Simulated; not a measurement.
# PdCs2I6, a composed functional: a self-consistent calculation at fixed positions

Program: an electronic-structure code (development build), plane waves with its own PAW datasets. The cell matches entry 4300058 of the Crystallography Open Database, at 1.002 times its volume per atom.

## Input

Lengths are in Å, energies in eV and positions fractional. Keys for the starting density, mixing and convergence are left out.

```yaml
crystal:
  lattice:
    - [-4.49707899, 4.49707899, 4.62367975]
    - [4.49707899, -4.49707899, 4.62367975]
    - [4.49707899, 4.49707899, -4.62367975]
  atoms:
    - { symbol: Pd, position: [0.0, 0.0, 0.0] }
    - { symbol: Cs, position: [0.75, 0.25, 0.5] }
    - { symbol: Cs, position: [0.25, 0.75, 0.5] }
    - { symbol: I, position: [0.79379, 0.79379, 0.58758] }
    - { symbol: I, position: [0.79379, 0.20621, 0.0] }
    - { symbol: I, position: [0.20621, 0.20621, 0.41242] }
    - { symbol: I, position: [0.20621, 0.79379, 0.0] }
    - { symbol: I, position: [0.65006, 0.65006, 0.0] }
    - { symbol: I, position: [0.34994, 0.34994, 0.0] }
kpoints:
  mp_grid: { grid: [3, 3, 3], shift: [0.5, 0.5, 0.5] }
magnetization:
  spin_polarized: false
scf:
  occupations: { method: methfessel_paxton, width: 0.1445 }
  lower_state_search: "off"
hamiltonian:
  pseudopotentials: { kind: paw }
  xc: { exchange: rpbe, correlation: vwn5 }
basis:
  ecutwfc: 420
```

## Result

- Free energy: -64029.3411 eV per cell, -7114.3712 eV per atom (its zero depends on the PAW datasets)
- Energy extrapolated to zero smearing: -64029.3411 eV per cell
- Valence electrons: 138
- k-points at the start of the run: 6
- Spin: not polarised

Electrons near each atom are the smooth valence density's integral over a sphere (radii in Å: Pd 1.40, Cs 1.40, I 1.40). The spheres may overlap, only waves up to 11 Å⁻¹ are summed, and the values aren't ionic charges.

| Atom | Electrons |
|---|---|
| Pd 1 | 17.31 |
| Cs 2 | 6.72 |
| Cs 3 | 6.72 |
| I 4 | 15.17 |
| I 5 | 15.17 |
| I 6 | 15.17 |
| I 7 | 15.17 |
| I 8 | 15.07 |
| I 9 | 15.07 |

Long-wave Fourier components of the smooth valence density, as its integral over the cell times exp(-iG·r), in electrons:

| h k l | d, Å | Re | Im |
|---|---|---|---|
| 0 1 0 | 6.447 | 14.9 | 0.00 |
| 0 1 -1 | 6.447 | 14.9 | 0.00 |
| 1 0 0 | 6.447 | 14.9 | 0.00 |
| 1 0 -1 | 6.447 | 14.9 | 0.00 |
| 0 0 1 | 6.360 | 36.8 | 0.00 |
| 1 -1 0 | 6.360 | 36.8 | 0.00 |
| 1 1 -1 | 4.624 | 49.1 | 0.00 |
| 1 -1 1 | 4.497 | 6.07 | 0.00 |
| 1 -1 -1 | 4.497 | 6.07 | 0.00 |
| 0 2 -1 | 3.740 | 18.1 | 0.00 |
| 1 1 -2 | 3.740 | 18.1 | 0.00 |
| 2 0 -1 | 3.740 | 18.1 | 0.00 |
| 1 1 0 | 3.740 | 18.1 | 0.00 |
| 0 1 1 | 3.688 | -11.6 | 0.00 |

This state isn't known to be the ground state.
